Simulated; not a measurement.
# O3SrCu, HSE06: a self-consistent calculation at fixed positions

Program: an electronic-structure code (development build), plane waves with its own PAW datasets. The cell is a known structure type with other elements put in, then strained and with its atoms displaced. It was generated, and needn't be a real material.

## Input

Lengths are in Å, energies in eV and positions fractional. Keys for the starting density, mixing and convergence are left out.

```yaml
crystal:
  lattice:
    - [3.985306, 0.002164, -0.006172]
    - [0.002164, 4.016385, 0.009888]
    - [-0.006172, 0.009888, 3.977133]
  atoms:
    - { symbol: O, position: [0.493592, 0.501015, 0.990898] }
    - { symbol: O, position: [0.993658, 0.511001, 0.505542] }
    - { symbol: O, position: [0.507467, 0.009632, 0.48756] }
    - { symbol: Sr, position: [0.003383, 0.009362, 0.992812] }
    - { symbol: Cu, position: [0.497961, 0.488114, 0.476316], spin: 1.0 }
kpoints:
  mp_grid: { grid: [5, 5, 5], shift: [0, 0, 0] }
magnetization:
  spin_polarized: true
scf:
  occupations: { method: fermi_dirac }
hamiltonian:
  pseudopotentials: { kind: paw }
  xc: hse06
basis:
  ecutwfc: 420
```

## Result

- Free energy: -11870.1147 eV per cell, -2374.0229 eV per atom (its zero depends on the PAW datasets)
- Energy extrapolated to zero smearing: -11870.0997 eV per cell
- Valence electrons: 47
- k-points at the start of the run: 63
- Spin: collinear, with every site's spin moment under 0.01 μB

Electrons near each atom are the smooth valence density's integral over a sphere (radii in Å: O 0.95, Sr 1.40, Cu 1.40). The spheres may overlap, only waves up to 11 Å⁻¹ are summed, and the values aren't ionic charges.

| Atom | Electrons |
|---|---|
| O 1 | 5.56 |
| O 2 | 5.55 |
| O 3 | 5.56 |
| Sr 4 | 7.96 |
| Cu 5 | 19.02 |

Long-wave Fourier components of the smooth valence density, as its integral over the cell times exp(-iG·r), in electrons:

| h k l | d, Å | Re | Im |
|---|---|---|---|
| 0 1 0 | 4.016 | -14.8 | -1.48 |
| 1 0 0 | 3.985 | -14.9 | -0.09 |
| 0 0 1 | 3.977 | -14.7 | -2.01 |
| 0 1 1 | 2.833 | 13.5 | 2.32 |
| 1 1 0 | 2.830 | 13.9 | 1.63 |
| 1 -1 0 | 2.827 | 13.9 | -1.04 |
| 1 0 -1 | 2.820 | 13.7 | -2.97 |
| 0 1 -1 | 2.819 | 13.8 | -0.75 |
| 1 0 1 | 2.811 | 13.7 | 2.05 |
| 1 -1 -1 | 2.311 | 1.56 | 2.86 |
| 1 1 1 | 2.308 | 1.64 | -3.07 |
| 1 1 -1 | 2.305 | 1.24 | -0.35 |
| 1 -1 1 | 2.298 | 1.27 | 0.13 |
| 0 2 0 | 2.008 | 22.4 | 0.61 |

This state isn't known to be the ground state.
